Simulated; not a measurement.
# Cu4Ce4Sn4, PBE +U: a self-consistent calculation at fixed positions

Program: an electronic-structure code (development build), plane waves with its own PAW datasets. The cell matches entry 1528232 of the Crystallography Open Database, at 1.017 times its volume per atom.

## Input

Lengths are in Å, energies in eV and positions fractional. Keys for the starting density, mixing and convergence are left out.

```yaml
crystal:
  lattice:
    - [2.3045726, 3.99163239, 0.0]
    - [-2.3045726, 3.99163239, 7.90986844]
    - [4.60914521, 0.0, 7.90986844]
  atoms:
    - { symbol: Cu, position: [0.375, 0.2917, 0.9583], spin: 1.0 }
    - { symbol: Cu, position: [0.875, 0.7917, 0.4583], spin: 1.0 }
    - { symbol: Cu, position: [0.12495, 0.20835, 0.54165], spin: 1.0 }
    - { symbol: Cu, position: [0.62495, 0.70835, 0.04165], spin: 1.0 }
    - { symbol: Ce, position: [0.0, 0.0, 0.0], spin: 1.0 }
    - { symbol: Ce, position: [0.5, 0.5, 0.5], spin: 1.0 }
    - { symbol: Ce, position: [0.25, 0.75, 0.75], spin: 1.0 }
    - { symbol: Ce, position: [0.75, 0.25, 0.25], spin: 1.0 }
    - { symbol: Sn, position: [0.125, 0.5417, 0.2083] }
    - { symbol: Sn, position: [0.625, 0.0417, 0.7083] }
    - { symbol: Sn, position: [0.37495, 0.95835, 0.29165] }
    - { symbol: Sn, position: [0.87495, 0.45835, 0.79165] }
kpoints:
  mp_grid: { grid: [4, 3, 3], shift: [0.5, 0.5, 0.5] }
magnetization:
  spin_polarized: true
scf:
  occupations: { method: fermi_dirac, width: 0.0111 }
hamiltonian:
  pseudopotentials: { kind: paw }
  xc: pbe
  hubbard:
    projectors: all-electron-ortho-atomic
    sites:
      - { species: Ce, l: f, u_eff: 4.78 }
      - { species: Cu, l: d, u_eff: 4.25 }
basis:
  ecutwfc: 420
```

## Result

- Free energy: -76902.0415 eV per cell, -6408.5035 eV per atom (its zero depends on the PAW datasets)
- Energy extrapolated to zero smearing: -76902.0412 eV per cell
- Valence electrons: 180
- k-points at the start of the run: 18
- Spin: collinear
- Total spin moment of the cell: about 4.5 μB

Electrons near each atom are the smooth valence density's integral over a sphere (radii in Å: Cu 1.40, Ce 1.40, Sn 1.40). The spheres may overlap, only waves up to 11 Å⁻¹ are summed, and the values aren't ionic charges. The spin moments are the program's own, from other spheres that don't overlap.

| Atom | Electrons | Spin moment, μB |
|---|---|---|
| Cu 1 | 18.50 | 0.00 |
| Cu 2 | 18.50 | 0.00 |
| Cu 3 | 18.50 | 0.00 |
| Cu 4 | 18.50 | 0.00 |
| Ce 5 | 9.25 | 1.04 |
| Ce 6 | 9.25 | 1.04 |
| Ce 7 | 9.25 | 1.04 |
| Ce 8 | 9.25 | 1.04 |
| Sn 9 | 12.48 | -0.01 |
| Sn 10 | 12.48 | -0.01 |
| Sn 11 | 12.48 | -0.01 |
| Sn 12 | 12.48 | -0.01 |

Long-wave Fourier components of the smooth valence density, as its integral over the cell times exp(-iG·r), in electrons:

| h k l | d, Å | Re | Im |
|---|---|---|---|
| 0 1 -1 | 3.992 | -26.0 | 0.02 |
| 1 0 1 | 3.992 | -26.0 | -0.02 |
| 1 1 0 | 3.992 | -25.9 | 0.00 |
| 0 2 2 | 3.955 | -78.4 | 0.00 |
| 0 2 0 | 3.564 | -21.7 | 0.01 |
| 0 0 2 | 3.564 | 21.7 | 0.01 |
| 1 1 2 | 3.564 | -21.7 | -0.01 |
| 1 -1 0 | 3.564 | 21.7 | 0.01 |
| 1 2 1 | 3.564 | 21.7 | 0.00 |
| 1 0 -1 | 3.564 | -21.7 | 0.00 |
| 0 3 1 | 2.809 | 59.7 | -0.01 |
| 0 1 3 | 2.809 | 59.7 | 0.01 |
| 1 2 3 | 2.809 | 59.7 | 0.01 |
| 1 -2 -1 | 2.809 | 59.7 | 0.01 |

This state isn't known to be the ground state. An open f shell has many self-consistent states, and a run often ends in a higher one.
